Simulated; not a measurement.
# N8Zn4Ge4, PBE: a self-consistent calculation at fixed positions

Program: an electronic-structure code (development build), plane waves with its own PAW datasets. The cell is strained, with displaced atoms. It was generated, and needn't be a real material.

## Input

Lengths are in Å, energies in eV and positions fractional. Keys for the starting density, mixing and convergence are left out.

```yaml
crystal:
  lattice:
    - [5.614413, -0.108656, 0.173801]
    - [-0.128319, 6.437556, 0.030666]
    - [0.165516, 0.024729, 5.109639]
  atoms:
    - { symbol: "N", position: [0.058861, 0.115238, 0.368187] }
    - { symbol: "N", position: [0.921135, 0.911169, 0.870168] }
    - { symbol: "N", position: [0.413069, 0.637059, 0.879766] }
    - { symbol: "N", position: [0.551181, 0.38091, 0.331809] }
    - { symbol: Zn, position: [0.100947, 0.60548, 0.006431] }
    - { symbol: Zn, position: [0.947964, 0.374287, 0.488912] }
    - { symbol: Zn, position: [0.398521, 0.123991, 0.508613] }
    - { symbol: Zn, position: [0.55074, 0.889676, 0.959667] }
    - { symbol: Ge, position: [0.048346, 0.112439, 0.006532] }
    - { symbol: Ge, position: [0.897037, 0.879183, 0.489178] }
    - { symbol: Ge, position: [0.394156, 0.610694, 0.490455] }
    - { symbol: Ge, position: [0.545648, 0.398981, 0.980879] }
    - { symbol: "N", position: [0.075151, 0.619287, 0.388694] }
    - { symbol: "N", position: [0.929071, 0.378904, 0.92209] }
    - { symbol: "N", position: [0.381615, 0.131717, 0.90071] }
    - { symbol: "N", position: [0.599517, 0.845614, 0.386859] }
kpoints:
  mp_grid: { grid: [3, 3, 4], shift: [0.0, 0.0, 0.0] }
magnetization:
  spin_polarized: false
scf:
  occupations: { method: fermi_dirac }
  lower_state_search: "off"
hamiltonian:
  pseudopotentials: { kind: paw }
  xc: pbe
basis:
  ecutwfc: 420
```

## Result

- Free energy: -33526.1467 eV per cell, -2095.3842 eV per atom (its zero depends on the PAW datasets)
- Energy extrapolated to zero smearing: -33526.1464 eV per cell
- Valence electrons: 144
- k-points at the start of the run: 19
- Spin: not polarised

Electrons near each atom are the smooth valence density's integral over a sphere (radii in Å: N 1.02, Zn 1.40, Ge 1.40). The spheres may overlap, only waves up to 11 Å⁻¹ are summed, and the values aren't ionic charges.

| Atom | Electrons |
|---|---|
| N 1 | 5.13 |
| N 2 | 5.16 |
| N 3 | 5.17 |
| N 4 | 5.01 |
| Zn 5 | 12.47 |
| Zn 6 | 12.12 |
| Zn 7 | 11.71 |
| Zn 8 | 12.11 |
| Ge 9 | 14.63 |
| Ge 10 | 14.00 |
| Ge 11 | 13.79 |
| Ge 12 | 13.93 |
| N 13 | 5.08 |
| N 14 | 4.96 |
| N 15 | 5.00 |
| N 16 | 5.00 |

Long-wave Fourier components of the smooth valence density, as the integral over the cell of the density times exp(-iG·r), in electrons:

| h k l | d, Å | Re | Im |
|---|---|---|---|
| 0 1 0 | 6.434 | -1.19 | -0.55 |
| 1 0 0 | 5.603 | 1.27 | -7.08 |
| 0 0 1 | 5.102 | 1.55 | -0.53 |
| 1 -1 0 | 4.311 | 8.21 | 9.71 |
| 1 1 0 | 4.144 | 4.32 | 2.71 |
| 0 1 1 | 4.020 | -1.49 | -2.04 |
| 0 1 -1 | 3.975 | 0.62 | -8.66 |
| 1 0 1 | 3.897 | -2.32 | -5.72 |
| 1 0 -1 | 3.658 | -2.93 | 3.51 |
| 1 -1 1 | 3.362 | -2.03 | -2.97 |
| 1 1 1 | 3.306 | 6.38 | -6.35 |
| 1 -1 -1 | 3.228 | -1.18 | -0.43 |
| 0 2 0 | 3.217 | 11.1 | -0.62 |
| 1 1 -1 | 3.134 | 5.01 | -2.09 |

This state isn't known to be the ground state.
